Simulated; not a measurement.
# Li4Cl4, PBEsol: a self-consistent calculation at fixed positions

Program: an electronic-structure code (development build), plane waves with its own PAW datasets. The cell is strained, with displaced atoms. It was generated, and needn't be a real material.

## Input

Lengths are in Å, energies in eV and positions fractional. Keys for the starting density, mixing and convergence are left out.

```yaml
crystal:
  lattice:
    - [-2.546765, 5.059094, 2.587259]
    - [2.557526, -2.51189, 5.149965]
    - [2.580195, 2.543921, 0.004681]
  atoms:
    - { symbol: Li, position: [0.941876, 0.984593, 0.018833] }
    - { symbol: Li, position: [0.018733, 0.528556, 0.447499] }
    - { symbol: Li, position: [0.525901, 0.750573, 0.683177] }
    - { symbol: Li, position: [0.515242, 0.231853, 0.240534] }
    - { symbol: Cl, position: [0.177174, 0.369579, 0.910902] }
    - { symbol: Cl, position: [0.243038, 0.845053, 0.427133] }
    - { symbol: Cl, position: [0.770152, 0.138176, 0.611191] }
    - { symbol: Cl, position: [0.764051, 0.6233, 0.119195] }
kpoints:
  mp_grid: { grid: [3, 3, 5], shift: [0.5, 0.0, 0.5] }
magnetization:
  spin_polarized: false
scf:
  occupations: { method: gaussian, width: 0.1023 }
  lower_state_search: "off"
hamiltonian:
  pseudopotentials: { kind: paw }
  xc: pbesol
basis:
  ecutwfc: 420
```

## Result

- Free energy: -5069.1653 eV per cell, -633.6457 eV per atom (its zero depends on the PAW datasets)
- Energy extrapolated to zero smearing: -5069.1653 eV per cell
- Valence electrons: 40
- k-points at the start of the run: 23
- Spin: not polarised

Electrons near each atom are the smooth valence density's integral over a sphere (radii in Å: Li 1.40, Cl 1.28). The spheres may overlap, only waves up to 11 Å⁻¹ are summed, and the values aren't ionic charges.

| Atom | Electrons |
|---|---|
| Li 1 | 2.88 |
| Li 2 | 3.16 |
| Li 3 | 2.70 |
| Li 4 | 2.52 |
| Cl 5 | 6.26 |
| Cl 6 | 6.25 |
| Cl 7 | 6.27 |
| Cl 8 | 6.27 |

Long-wave Fourier components of the smooth valence density, as its integral over the cell times exp(-iG·r), in electrons:

| h k l | d, Å | Re | Im |
|---|---|---|---|
| 0 1 0 | 6.193 | -0.84 | 0.92 |
| 1 0 0 | 5.901 | 4.10 | 1.65 |
| 1 -1 0 | 4.662 | -2.83 | 2.17 |
| 1 1 0 | 3.967 | -0.70 | -0.05 |
| 0 0 1 | 3.473 | -0.97 | -0.82 |
| 1 0 1 | 3.454 | 2.18 | 1.54 |
| 0 1 1 | 3.104 | -1.17 | -0.74 |
| 0 2 0 | 3.097 | -2.20 | -0.93 |
| 1 -1 1 | 3.067 | 0.88 | 0.33 |
| 1 1 1 | 2.968 | -6.70 | 1.29 |
| 0 1 -1 | 2.961 | -6.47 | -3.17 |
| 2 0 0 | 2.951 | -5.74 | -1.76 |
| 1 -2 0 | 2.943 | -6.26 | -0.06 |
| 2 -1 0 | 2.847 | 0.86 | 4.00 |

This state isn't known to be the ground state.
